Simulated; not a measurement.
# Ge2Pd3Ti4, r2SCAN: a self-consistent calculation at fixed positions

Program: an electronic-structure code (development build), plane waves with its own PAW datasets. The system is an isolated atom, molecule or cluster in a periodic box.

## Input

Lengths are in Å, energies in eV and positions fractional. Keys for the starting density, mixing and convergence are left out.

```yaml
crystal:
  lattice:
    - [13.243143, 0.0, 0.0]
    - [0.0, 15.312441, 0.0]
    - [0.0, 0.0, 14.704323]
  atoms:
    - { symbol: Ge, position: [0.530536007, 0.54588122, 0.479330452] }
    - { symbol: Pd, position: [0.604012995, 0.67647688, 0.596199704] }
    - { symbol: Pd, position: [0.448814284, 0.589080646, 0.336902882] }
    - { symbol: Ti, position: [0.387014261, 0.662926744, 0.521316649] }
    - { symbol: Ti, position: [0.489694751, 0.520834234, 0.663097118] }
    - { symbol: Pd, position: [0.570281179, 0.391926392, 0.521537234] }
    - { symbol: Ti, position: [0.625925019, 0.449910562, 0.343221737] }
    - { symbol: Ti, position: [0.374074981, 0.442831072, 0.473173793] }
    - { symbol: Ge, position: [0.482745845, 0.32352312, 0.399726324] }
kpoints:
  mp_grid: { grid: [1, 1, 1], shift: [0.0, 0.0, 0.0] }
magnetization:
  spin_polarized: false
scf:
  occupations: { method: gaussian, width: 0.1177 }
  lower_state_search: "off"
hamiltonian:
  pseudopotentials: { kind: paw }
  xc: r2scan
basis:
  ecutwfc: 500
```

## Result

- Free energy: -39561.8431 eV per cell, -4395.7603 eV per atom (its zero depends on the PAW datasets)
- Energy extrapolated to zero smearing: -39561.7442 eV per cell
- Valence electrons: 130
- k-points at the start of the run: 1
- Spin: not polarised

Electrons near each atom are the smooth valence density's integral over a sphere (radii in Å: Ge 1.40, Pd 1.40, Ti 1.40). The spheres may overlap, only waves up to 11 Å⁻¹ are summed, and the values aren't ionic charges.

| Atom | Electrons |
|---|---|
| Ge 1 | 13.11 |
| Pd 2 | 17.02 |
| Pd 3 | 17.12 |
| Ti 4 | 10.42 |
| Ti 5 | 10.40 |
| Pd 6 | 17.30 |
| Ti 7 | 10.45 |
| Ti 8 | 10.58 |
| Ge 9 | 12.87 |

Long-wave Fourier components of the smooth valence density, as its integral over the cell times exp(-iG·r), in electrons:

| h k l | d, Å | Re | Im |
|---|---|---|---|
| 0 1 0 | 15.312 | -95.5 | 9.39 |
| 0 0 1 | 14.704 | -102 | -12.7 |
| 1 0 0 | 13.243 | -110 | 5.52 |
| 0 1 1 | 10.606 | 61.1 | 6.70 |
| 0 1 -1 | 10.606 | 85.7 | -17.1 |
| 1 1 0 | 10.017 | 83.5 | -9.46 |
| 1 -1 0 | 10.017 | 79.4 | 3.34 |
| 1 0 1 | 9.841 | 80.5 | 7.46 |
| 1 0 -1 | 9.841 | 91.3 | -14.6 |
| 1 1 1 | 8.278 | -52.7 | -11.6 |
| 1 1 -1 | 8.278 | -74.5 | 20.5 |
| 1 -1 1 | 8.278 | -69.0 | -3.41 |
| 1 -1 -1 | 8.278 | -52.9 | 1.55 |
| 0 2 0 | 7.656 | 26.1 | -8.07 |

This state isn't known to be the ground state.
